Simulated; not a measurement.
# Cr2F6, r2SCAN: a self-consistent calculation at fixed positions

Program: an electronic-structure code (development build), plane waves with its own PAW datasets. The cell matches entry 2102656 of the Crystallography Open Database, at 1.034 times its volume per atom.

## Input

Lengths are in Å, energies in eV and positions fractional. Keys for the starting density, mixing and convergence are left out.

```yaml
crystal:
  lattice:
    - [2.38599395, 1.37755517, 4.45590148]
    - [-2.38599395, 1.37755517, 4.45590148]
    - [0.0, -2.75511034, 4.45590148]
  atoms:
    - { symbol: Cr, position: [0.0, 0.0, 0.0], spin: 3.0 }
    - { symbol: Cr, position: [0.5, 0.5, 0.5], spin: -3.0 }
    - { symbol: F, position: [0.9014, 0.5986, 0.25] }
    - { symbol: F, position: [0.25, 0.9014, 0.5986] }
    - { symbol: F, position: [0.5986, 0.25, 0.9014] }
    - { symbol: F, position: [0.0986, 0.4014, 0.75] }
    - { symbol: F, position: [0.75, 0.0986, 0.4014] }
    - { symbol: F, position: [0.4014, 0.75, 0.0986] }
kpoints:
  mp_grid: { grid: [5, 5, 5], shift: [0.0, 0.0, 0.0] }
magnetization:
  spin_polarized: true
scf:
  occupations: { method: methfessel_paxton, width: 0.0165 }
hamiltonian:
  pseudopotentials: { kind: paw }
  xc: r2scan
basis:
  ecutwfc: 500
```

## Result

- Free energy: -11631.3378 eV per cell, -1453.9172 eV per atom (its zero depends on the PAW datasets)
- Energy extrapolated to zero smearing: -11631.3378 eV per cell
- Valence electrons: 70
- k-points at the start of the run: 23
- Spin: collinear
- Total spin moment of the cell: about 0.0 μB

Electrons near each atom are the smooth valence density's integral over a sphere (radii in Å: Cr 1.40, F 0.96). The spheres may overlap, only waves up to 11 Å⁻¹ are summed, and the values aren't ionic charges. The spin moments are the program's own, from other spheres that don't overlap.

| Atom | Electrons | Spin moment, μB |
|---|---|---|
| Cr 1 | 14.17 | 2.38 |
| Cr 2 | 14.17 | -2.38 |
| F 3 | 6.79 | 0.00 |
| F 4 | 6.79 | 0.00 |
| F 5 | 6.79 | 0.00 |
| F 6 | 6.79 | 0.00 |
| F 7 | 6.79 | 0.00 |
| F 8 | 6.79 | 0.00 |

Long-wave Fourier components of the smooth valence density, as its integral over the cell times exp(-iG·r), in electrons:

| h k l | d, Å | Re | Im |
|---|---|---|---|
| 1 1 0 | 3.515 | 21.8 | 0.00 |
| 0 1 1 | 3.515 | 21.8 | 0.00 |
| 1 0 1 | 3.515 | 21.8 | 0.00 |
| 1 1 2 | 2.599 | 15.0 | 0.00 |
| 1 2 1 | 2.599 | 15.0 | 0.00 |
| 2 1 1 | 2.599 | 15.0 | 0.00 |
| 0 1 -1 | 2.386 | 1.64 | 0.00 |
| 1 0 -1 | 2.386 | 1.64 | 0.00 |
| 1 -1 0 | 2.386 | 1.64 | 0.00 |
| 2 2 2 | 2.228 | -12.0 | 0.00 |
| 1 2 0 | 2.103 | 21.7 | 0.00 |
| 0 1 2 | 2.103 | 21.7 | 0.00 |
| 0 2 1 | 2.103 | -21.7 | 0.00 |
| 1 0 2 | 2.103 | -21.7 | 0.00 |

This state isn't known to be the ground state.
